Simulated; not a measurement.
# ZrBr6K2, HSE06: a self-consistent calculation at fixed positions

Program: an electronic-structure code (development build), plane waves with its own PAW datasets. The cell is a known structure type with other elements put in, at an estimated volume. It was generated, and needn't be a real material.

## Input

Lengths are in Å, energies in eV and positions fractional. Keys for the starting density, mixing and convergence are left out.

```yaml
crystal:
  lattice:
    - [0.0, 5.28806, 5.28806]
    - [5.28806, 0.0, 5.28806]
    - [5.28806, 5.28806, 0.0]
  atoms:
    - { symbol: Zr, position: [0.0, 0.0, 0.0] }
    - { symbol: Br, position: [0.761, 0.239, 0.239] }
    - { symbol: Br, position: [0.239, 0.761, 0.239] }
    - { symbol: Br, position: [0.239, 0.761, 0.761] }
    - { symbol: Br, position: [0.761, 0.239, 0.761] }
    - { symbol: Br, position: [0.239, 0.239, 0.761] }
    - { symbol: Br, position: [0.761, 0.761, 0.239] }
    - { symbol: K, position: [0.25, 0.25, 0.25] }
    - { symbol: K, position: [0.75, 0.75, 0.75] }
kpoints:
  mp_grid: { grid: [2, 2, 2], shift: [0, 0, 0] }
magnetization:
  spin_polarized: false
scf:
  occupations: { method: cold, width: 0.0136 }
hamiltonian:
  pseudopotentials: { kind: paw }
  xc: hse06
basis:
  ecutwfc: 420
```

## Result

The hybrid ran on the mesh above. Its free energy and density were then corrected to a 3×3×3 mesh, by adding the change that a PBE run showed between the two meshes.

- Free energy: -23988.6135 eV per cell, -2665.4015 eV per atom (its zero depends on the PAW datasets)
- Valence electrons: 72
- k-points at the start of the run: 3
- Spin: not polarised

Electrons near each atom are the smooth valence density's integral over a sphere (radii in Å: Zr 1.40, Br 1.40, K 1.40). The spheres may overlap, only waves up to 11 Å⁻¹ are summed, and the values aren't ionic charges.

| Atom | Electrons |
|---|---|
| Zr 1 | 10.10 |
| Br 2 | 6.18 |
| Br 3 | 6.18 |
| Br 4 | 6.18 |
| Br 5 | 6.18 |
| Br 6 | 6.18 |
| Br 7 | 6.18 |
| K 8 | 7.78 |
| K 9 | 7.78 |

Long-wave Fourier components of the smooth valence density, as its integral over the cell times exp(-iG·r), in electrons:

| h k l | d, Å | Re | Im |
|---|---|---|---|
| 0 0 1 | 6.106 | 12.0 | 0.00 |
| 0 1 0 | 6.106 | 12.0 | 0.00 |
| 1 0 0 | 6.106 | 12.0 | 0.00 |
| 1 1 1 | 6.106 | 12.0 | 0.00 |
| 0 1 1 | 5.288 | 5.73 | 0.00 |
| 1 0 1 | 5.288 | 5.73 | 0.00 |
| 1 1 0 | 5.288 | 5.73 | 0.00 |
| 0 1 -1 | 3.739 | 11.1 | 0.00 |
| 1 0 -1 | 3.739 | 11.1 | 0.00 |
| 1 1 2 | 3.739 | 11.1 | 0.00 |
| 1 2 1 | 3.739 | 11.1 | 0.00 |
| 1 -1 0 | 3.739 | 11.1 | 0.00 |
| 2 1 1 | 3.739 | 11.1 | 0.00 |
| 0 1 2 | 3.189 | 5.71 | 0.00 |

This state isn't known to be the ground state.
